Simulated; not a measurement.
# C2S2Mn2, PBEsol with spin-orbit coupling: a self-consistent calculation at fixed positions

Program: an electronic-structure code (development build), plane waves with its own PAW datasets. The cell is a known structure type with other elements put in, at an estimated volume. It was generated, and needn't be a real material.

## Input

Lengths are in Å, energies in eV and positions fractional. Keys for the starting density, mixing and convergence are left out.

```yaml
crystal:
  lattice:
    - [3.22828757, 0.0, 0.0]
    - [0.0, 3.22828757, 0.0]
    - [0.0, 0.0, 7.33866929]
  atoms:
    - { symbol: C, position: [0.0, 0.0, 0.0] }
    - { symbol: C, position: [0.5, 0.5, 0.0] }
    - { symbol: S, position: [0.0, 0.5, 0.622] }
    - { symbol: S, position: [0.5, 0.0, 0.378] }
    - { symbol: Mn, position: [0.0, 0.5, 0.271], spin: 0.05, spin_axis: [0.0, 0.0, 1.0] }
    - { symbol: Mn, position: [0.5, 0.0, 0.729], spin: -3.0, spin_axis: [0.0, 0.0, 1.0] }
kpoints:
  mp_grid: { grid: [6, 6, 3], shift: [0.5, 0.5, 0.0] }
magnetization:
  noncollinear: true
  spin_orbit: true
scf:
  occupations: { method: fermi_dirac }
hamiltonian:
  pseudopotentials: { kind: paw_fr }
  xc: pbesol
basis:
  ecutwfc: 420
```

## Result

- Free energy: -9994.6488 eV per cell, -1665.7748 eV per atom (its zero depends on the PAW datasets)
- Energy extrapolated to zero smearing: -9994.6092 eV per cell
- Valence electrons: 50
- k-points at the start of the run: 15
- Spin: spinor wavefunctions
- Total spin moment of the cell: about (0.0, 0.0, -5.8) μB

Electrons near each atom are the smooth valence density's integral over a sphere (radii in Å: C 1.06, S 1.32, Mn 1.40). The spheres may overlap, only waves up to 11 Å⁻¹ are summed, and the values aren't ionic charges. The spin moments are the program's own, under a smooth weight round each atom that overlaps its neighbours', so an atom can show some of a neighbour's spin and they needn't add up to the total.

| Atom | Electrons | Spin moment (x, y, z), μB |
|---|---|---|
| C 1 | 3.14 | 0.00, 0.00, 0.18 |
| C 2 | 3.14 | 0.00, 0.00, 0.18 |
| S 3 | 5.45 | 0.00, 0.00, -0.01 |
| S 4 | 5.45 | 0.00, 0.00, -0.01 |
| Mn 5 | 14.43 | 0.00, 0.00, -2.96 |
| Mn 6 | 14.43 | 0.00, 0.00, -2.96 |

Long-wave Fourier components of the smooth valence density, as its integral over the cell times exp(-iG·r), in electrons:

| h k l | d, Å | Re | Im |
|---|---|---|---|
| 0 0 1 | 7.339 | -3.88 | 0.00 |
| 0 0 2 | 3.669 | -16.6 | 0.00 |
| 0 1 1 | 2.955 | 0.00 | 16.8 |
| 0 1 -1 | 2.955 | 0.00 | -16.8 |
| 1 0 1 | 2.955 | 0.00 | -16.8 |
| 1 0 -1 | 2.955 | 0.00 | 16.8 |
| 0 0 3 | 2.446 | 12.4 | 0.00 |
| 0 1 2 | 2.424 | 0.00 | -1.47 |
| 0 1 -2 | 2.424 | 0.00 | 1.47 |
| 1 0 2 | 2.424 | 0.00 | 1.47 |
| 1 0 -2 | 2.424 | 0.00 | -1.47 |
| 1 1 0 | 2.283 | -16.8 | 0.00 |
| 1 -1 0 | 2.283 | -16.8 | 0.00 |
| 1 1 1 | 2.180 | 6.42 | 0.00 |

This state isn't known to be the ground state.
